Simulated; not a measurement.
# Lu4I4O4, r2SCAN: a self-consistent calculation at fixed positions

Program: an electronic-structure code (development build), plane waves with its own PAW datasets. The cell is a known structure type with other elements put in, at an estimated volume, with no exact symmetry. It was generated, and needn't be a real material.

## Input

Lengths are in Å, energies in eV and positions fractional. Keys for the starting density, mixing and convergence are left out.

```yaml
crystal:
  lattice:
    - [8.08164939, 0.00061902, -0.04485173]
    - [0.00030951, 3.94514722, -0.04001042]
    - [-0.05340714, -0.09528459, 9.22588521]
  atoms:
    - { symbol: Lu, position: [0.362682, 0.743067, 0.399484] }
    - { symbol: Lu, position: [0.867644, 0.788497, 0.369824] }
    - { symbol: Lu, position: [0.134293, 0.265273, 0.60743] }
    - { symbol: Lu, position: [0.630212, 0.256874, 0.61577] }
    - { symbol: I, position: [0.129484, 0.321035, 0.171106] }
    - { symbol: I, position: [0.62934, 0.2619, 0.161496] }
    - { symbol: I, position: [0.356896, 0.792881, 0.820109] }
    - { symbol: I, position: [0.88265, 0.755964, 0.822015] }
    - { symbol: O, position: [0.378133, 0.191729, 0.505258] }
    - { symbol: O, position: [0.891336, 0.234857, 0.483365] }
    - { symbol: O, position: [0.130166, 0.746401, 0.458472] }
    - { symbol: O, position: [0.609195, 0.732715, 0.512643] }
kpoints:
  mp_grid: { grid: [3, 5, 2], shift: [0.5, 0.5, 0.5] }
magnetization:
  spin_polarized: false
scf:
  occupations: { method: fermi_dirac, width: 0.0696 }
  lower_state_search: "off"
hamiltonian:
  pseudopotentials: { kind: paw }
  xc: r2scan
basis:
  ecutwfc: 500
```

## Result

- Free energy: -91383.6630 eV per cell, -7615.3052 eV per atom (its zero depends on the PAW datasets)
- Energy extrapolated to zero smearing: -91383.6630 eV per cell
- Valence electrons: 192
- k-points at the start of the run: 15
- Spin: not polarised

Electrons near each atom are the smooth valence density's integral over a sphere (radii in Å: Lu 1.40, I 1.40, O 0.95). The spheres may overlap, only waves up to 11 Å⁻¹ are summed, and the values aren't ionic charges.

| Atom | Electrons |
|---|---|
| Lu 1 | 23.28 |
| Lu 2 | 22.87 |
| Lu 3 | 22.79 |
| Lu 4 | 22.83 |
| I 5 | 15.14 |
| I 6 | 15.12 |
| I 7 | 15.12 |
| I 8 | 15.11 |
| O 9 | 5.82 |
| O 10 | 5.77 |
| O 11 | 5.81 |
| O 12 | 5.77 |

Long-wave Fourier components of the smooth valence density, as its integral over the cell times exp(-iG·r), in electrons:

| h k l | d, Å | Re | Im |
|---|---|---|---|
| 0 0 1 | 9.224 | -64.8 | -1.09 |
| 1 0 0 | 8.081 | 1.75 | -3.59 |
| 1 0 -1 | 6.113 | 0.05 | 8.01 |
| 1 0 1 | 6.045 | 3.85 | -0.02 |
| 0 0 2 | 4.612 | 2.83 | -0.14 |
| 2 0 0 | 4.041 | -9.55 | -0.47 |
| 1 0 -2 | 4.025 | -8.50 | -12.5 |
| 1 0 2 | 3.986 | -3.12 | 1.45 |
| 0 1 0 | 3.945 | 0.25 | 0.69 |
| 2 0 -1 | 3.717 | -3.93 | -1.84 |
| 2 0 1 | 3.686 | 9.98 | -0.63 |
| 0 1 -1 | 3.654 | -12.5 | -4.56 |
| 0 1 1 | 3.600 | 5.75 | 3.48 |
| 1 -1 0 | 3.545 | -4.77 | 2.51 |

This state isn't known to be the ground state.
